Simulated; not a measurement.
# Ni6MnO8, PBE +U: a self-consistent calculation at fixed positions

Program: an electronic-structure code (development build), plane waves with its own PAW datasets. The cell is a slab in vacuum. It was generated, and needn't be a real material.

## Input

Lengths are in Å, energies in eV and positions fractional. Keys for the starting density, mixing and convergence are left out.

```yaml
crystal:
  lattice:
    - [6.001915, 0.0, 0.0]
    - [0.018117, 5.908951, 0.0]
    - [0.0, 0.0, 16.486163]
  atoms:
    - { symbol: Ni, position: [0.136328, 0.132284, 0.184356], spin: 2.0 }
    - { symbol: Ni, position: [0.371555, 0.877006, 0.057397], spin: -2.0 }
    - { symbol: Ni, position: [0.633177, 0.628586, 0.181901], spin: 2.0 }
    - { symbol: Ni, position: [0.887697, 0.37571, 0.059863], spin: -2.0 }
    - { symbol: Ni, position: [0.155283, 0.636645, 0.183871], spin: 2.0 }
    - { symbol: Ni, position: [0.645888, 0.126852, 0.190773], spin: 2.0 }
    - { symbol: Mn, position: [0.889104, 0.891715, 0.056444], spin: -4.5 }
    - { symbol: O, position: [0.899735, 0.368776, 0.181256] }
    - { symbol: O, position: [0.381244, 0.88723, 0.182927] }
    - { symbol: O, position: [0.661963, 0.123175, 0.048047] }
    - { symbol: O, position: [0.878795, 0.895529, 0.175668] }
    - { symbol: O, position: [0.114742, 0.67641, 0.061571] }
    - { symbol: O, position: [0.365509, 0.39386, 0.195982] }
    - { symbol: O, position: [0.113188, 0.120786, 0.061575] }
    - { symbol: O, position: [0.634982, 0.660496, 0.058963] }
kpoints:
  mp_grid: { grid: [3, 3, 1], shift: [0.0, 0.5, 0.0] }
magnetization:
  spin_polarized: true
scf:
  occupations: { method: cold, width: 0.0521 }
hamiltonian:
  pseudopotentials: { kind: paw }
  xc: pbe
  hubbard:
    sites:
      - { species: Mn, l: d, u_eff: 5.6 }
      - { species: Ni, l: d, u_eff: 4.63 }
    projectors: all-electron-ortho-atomic
basis:
  ecutwfc: 420
```

## Result

- Free energy: -43455.7925 eV per cell, -2897.0528 eV per atom (its zero depends on the PAW datasets)
- Energy extrapolated to zero smearing: -43455.7928 eV per cell
- Valence electrons: 171
- k-points at the start of the run: 5
- Spin: collinear
- Total spin moment of the cell: about 0.1 μB

Electrons near each atom are the smooth valence density's integral over a sphere (radii in Å: Ni 1.38, Mn 1.40, O 0.95). The spheres may overlap, only waves up to 11 Å⁻¹ are summed, and the values aren't ionic charges. The spin moments are the program's own, from other spheres that don't overlap.

| Atom | Electrons | Spin moment, μB |
|---|---|---|
| Ni 1 | 17.57 | 1.57 |
| Ni 2 | 17.43 | -1.57 |
| Ni 3 | 17.24 | 1.61 |
| Ni 4 | 17.36 | -1.59 |
| Ni 5 | 17.53 | 1.56 |
| Ni 6 | 17.23 | 1.58 |
| Mn 7 | 15.22 | -3.28 |
| O 8 | 5.65 | -0.03 |
| O 9 | 5.66 | -0.01 |
| O 10 | 5.59 | 0.17 |
| O 11 | 5.69 | 0.06 |
| O 12 | 5.71 | 0.10 |
| O 13 | 5.59 | 0.07 |
| O 14 | 5.68 | 0.13 |
| O 15 | 5.60 | 0.18 |

Long-wave Fourier components of the smooth valence density, as its integral over the cell times exp(-iG·r), in electrons:

| h k l | d, Å | Re | Im |
|---|---|---|---|
| 0 0 1 | 16.486 | 107 | -113 |
| 0 0 2 | 8.243 | -9.12 | -114 |
| 1 0 0 | 6.002 | 12.7 | 7.19 |
| 0 1 0 | 5.909 | 13.8 | 9.98 |
| 1 0 1 | 5.640 | 13.6 | 3.35 |
| 1 0 -1 | 5.640 | 11.3 | 12.3 |
| 0 1 1 | 5.562 | 15.4 | 5.31 |
| 0 1 -1 | 5.562 | 9.21 | 15.2 |
| 0 0 3 | 5.495 | -50.4 | -30.8 |
| 1 0 2 | 4.852 | 14.1 | -1.79 |
| 1 0 -2 | 4.852 | 5.75 | 18.0 |
| 0 1 2 | 4.803 | 16.9 | 0.73 |
| 0 1 -2 | 4.803 | 1.06 | 16.7 |
| 1 1 0 | 4.217 | 5.86 | -18.9 |

A later search on this cell and these settings reached a state 7.2 meV per atom lower, so the state above isn't the ground state.
